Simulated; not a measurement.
# PdMn3N, a composed functional: a self-consistent calculation at fixed positions

Program: an electronic-structure code (development build), plane waves with its own PAW datasets. The cell is strained, with displaced atoms. It was generated, and needn't be a real material.

## Input

Lengths are in Å, energies in eV and positions fractional. Keys for the starting density, mixing and convergence are left out.

```yaml
crystal:
  lattice:
    - [3.976873, -0.080068, -0.074816]
    - [-0.080068, 3.96276, -0.026519]
    - [-0.074816, -0.026519, 3.953918]
  atoms:
    - { symbol: Pd, position: [0.969726, 0.003914, 0.985982], spin: 1.0 }
    - { symbol: Mn, position: [0.005957, 0.509176, 0.491797], spin: 4.5 }
    - { symbol: Mn, position: [0.510536, 0.01375, 0.478627], spin: 4.5 }
    - { symbol: Mn, position: [0.494841, 0.500349, 0.025909], spin: 4.5 }
    - { symbol: "N", position: [0.482052, 0.497724, 0.516742] }
kpoints:
  mp_grid: { grid: [5, 5, 5], shift: [0, 0, 0] }
magnetization:
  spin_polarized: true
scf:
  occupations: { method: fermi_dirac }
hamiltonian:
  pseudopotentials: { kind: paw }
  xc:
    exchange: pbe
    correlation: pbe
    exx: { coeff: 0.457, omega: 0.336 }
basis:
  ecutwfc: 420
```

## Result

- Free energy: -19057.5810 eV per cell, -3811.5162 eV per atom (its zero depends on the PAW datasets)
- Energy extrapolated to zero smearing: -19057.5623 eV per cell
- Valence electrons: 68
- k-points at the start of the run: 63
- Spin: collinear
- Total spin moment of the cell: about 4.4 μB

Electrons near each atom are the smooth valence density's integral over a sphere (radii in Å: Pd 1.40, Mn 1.40, N 1.02). The spheres may overlap, only waves up to 11 Å⁻¹ are summed, and the values aren't ionic charges. The spin moments are the program's own, from other spheres that don't overlap.

| Atom | Electrons | Spin moment, μB |
|---|---|---|
| Pd 1 | 17.56 | 0.11 |
| Mn 2 | 14.68 | 3.67 |
| Mn 3 | 14.68 | 3.71 |
| Mn 4 | 14.72 | -3.68 |
| N 5 | 5.25 | -0.06 |

Long-wave Fourier components of the smooth valence density, as its integral over the cell times exp(-iG·r), in electrons:

| h k l | d, Å | Re | Im |
|---|---|---|---|
| 1 0 0 | 3.972 | -2.13 | 2.17 |
| 0 1 0 | 3.960 | -1.95 | -0.72 |
| 0 0 1 | 3.951 | -1.95 | -2.49 |
| 1 -1 0 | 2.863 | 4.28 | 2.69 |
| 1 0 -1 | 2.856 | 4.44 | -1.17 |
| 0 1 -1 | 2.818 | 4.68 | -1.35 |
| 0 1 1 | 2.777 | 4.48 | 1.50 |
| 1 0 1 | 2.749 | 3.95 | 4.84 |
| 1 1 0 | 2.749 | 4.29 | 4.95 |
| 1 -1 -1 | 2.338 | 32.2 | 1.06 |
| 1 -1 1 | 2.300 | 31.4 | 3.52 |
| 1 1 -1 | 2.296 | 31.4 | -1.95 |
| 1 1 1 | 2.219 | 30.6 | 0.47 |
| 2 0 0 | 1.986 | 31.3 | 2.15 |

This state isn't known to be the ground state.
